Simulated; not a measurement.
# Y2Si2, a composed functional: a self-consistent calculation at fixed positions

Program: an electronic-structure code (development build), plane waves with its own PAW datasets. The cell is a known structure type with other elements put in, at an estimated volume. It was generated, and needn't be a real material.

## Input

Lengths are in Å, energies in eV and positions fractional. Keys for the starting density, mixing and convergence are left out.

```yaml
crystal:
  lattice:
    - [4.200825, 0.0, 0.0]
    - [2.100413, -5.302297, 0.0]
    - [0.0, 0.0, -3.977211]
  atoms:
    - { symbol: "Y", position: [0.138, 0.724, 0.75] }
    - { symbol: "Y", position: [0.862, 0.276, 0.25] }
    - { symbol: Si, position: [0.417, 0.166, 0.75] }
    - { symbol: Si, position: [0.583, 0.834, 0.25] }
kpoints:
  mp_grid: { grid: [3, 2, 3], shift: [0, 0, 0] }
magnetization:
  spin_polarized: false
scf:
  occupations: { method: fermi_dirac }
hamiltonian:
  pseudopotentials: { kind: paw }
  xc: { preset: r2scan0, exx: 0.107 }
basis:
  ecutwfc: 500
```

## Result

The hybrid ran on the mesh above. Its free energy and density were then corrected to a 5×4×5 mesh, by adding the change that an r2SCAN run showed between the two meshes.

- Free energy: -9000.6548 eV per cell, -2250.1637 eV per atom (its zero depends on the PAW datasets)
- Valence electrons: 30
- k-points at the start of the run: 8
- Spin: not polarised

Electrons near each atom are the smooth valence density's integral over a sphere (radii in Å: Y 1.40, Si 1.40). The spheres may overlap, only waves up to 11 Å⁻¹ are summed, and the values aren't ionic charges.

| Atom | Electrons |
|---|---|
| Y 1 | 8.88 |
| Y 2 | 8.88 |
| Si 3 | 3.36 |
| Si 4 | 3.36 |

Long-wave Fourier components of the smooth valence density, as its integral over the cell times exp(-iG·r), in electrons:

| h k l | d, Å | Re | Im |
|---|---|---|---|
| 1 0 0 | 3.906 | 5.48 | 0.00 |
| 1 1 0 | 3.906 | 5.48 | 0.00 |
| 0 1 1 | 3.182 | -8.71 | 0.00 |
| 0 1 -1 | 3.182 | 8.71 | 0.00 |
| 1 0 1 | 2.787 | 8.06 | 0.00 |
| 1 0 -1 | 2.787 | -8.06 | 0.00 |
| 1 1 1 | 2.787 | -8.07 | 0.00 |
| 1 1 -1 | 2.787 | 8.07 | 0.00 |
| 1 2 0 | 2.705 | -7.74 | 0.00 |
| 1 -1 0 | 2.705 | -7.74 | 0.00 |
| 0 2 0 | 2.651 | -9.28 | 0.00 |
| 1 2 1 | 2.236 | -3.98 | 0.00 |
| 1 2 -1 | 2.236 | 3.98 | 0.00 |
| 1 -1 1 | 2.236 | 3.98 | 0.00 |

This state isn't known to be the ground state.
